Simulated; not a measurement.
# Br, PBE: a self-consistent calculation at fixed positions

Program: an electronic-structure code (development build), plane waves with its own PAW datasets. The system is an isolated atom, molecule or cluster in a periodic box.

## Input

Lengths are in Å, energies in eV and positions fractional. Keys for the starting density, mixing and convergence are left out.

```yaml
crystal:
  lattice:
    - [10.594696, 0.0, 0.0]
    - [0.0, 10.594696, 0.0]
    - [0.0, 0.0, 10.594696]
  atoms:
    - { symbol: Br, position: [0.5, 0.5, 0.5], spin: -0.06 }
kpoints:
  mp_grid: { grid: [1, 1, 1], shift: [0.0, 0.0, 0.0] }
magnetization:
  spin_polarized: true
scf:
  occupations: { method: fermi_dirac }
hamiltonian:
  pseudopotentials: { kind: paw }
  xc: pbe
basis:
  ecutwfc: 420
```

## Result

- Free energy: -2781.9329 eV per cell, -2781.9329 eV per atom (its zero depends on the PAW datasets)
- Valence electrons: 7
- Spin: collinear
- Total spin moment of the cell: about -1.0 μB

Electrons near each atom are the smooth valence density's integral over a sphere (radii in Å: Br 1.40). The spheres may overlap, only waves up to 11 Å⁻¹ are summed, and the values aren't ionic charges. The spin moments are the program's own, from other spheres that don't overlap.

| Atom | Electrons | Spin moment, μB |
|---|---|---|
| Br 1 | 5.71 | -1.00 |

Long-wave Fourier components of the smooth valence density, as its integral over the cell times exp(-iG·r), in electrons:

| h k l | d, Å | Re | Im |
|---|---|---|---|
| 0 0 1 | 10.595 | -6.49 | 0.00 |
| 0 1 0 | 10.595 | -6.49 | 0.00 |
| 1 0 0 | 10.595 | -6.49 | 0.00 |
| 0 1 1 | 7.492 | 6.02 | 0.00 |
| 0 1 -1 | 7.492 | 6.02 | 0.00 |
| 1 0 1 | 7.492 | 6.02 | 0.00 |
| 1 0 -1 | 7.492 | 6.02 | 0.00 |
| 1 1 0 | 7.492 | 6.02 | 0.00 |
| 1 -1 0 | 7.492 | 6.02 | 0.00 |
| 1 1 1 | 6.117 | -5.58 | 0.00 |
| 1 1 -1 | 6.117 | -5.58 | 0.00 |
| 1 -1 1 | 6.117 | -5.58 | 0.00 |
| 1 -1 -1 | 6.117 | -5.58 | 0.00 |
| 0 0 2 | 5.297 | 5.18 | 0.00 |

This state isn't known to be the ground state.
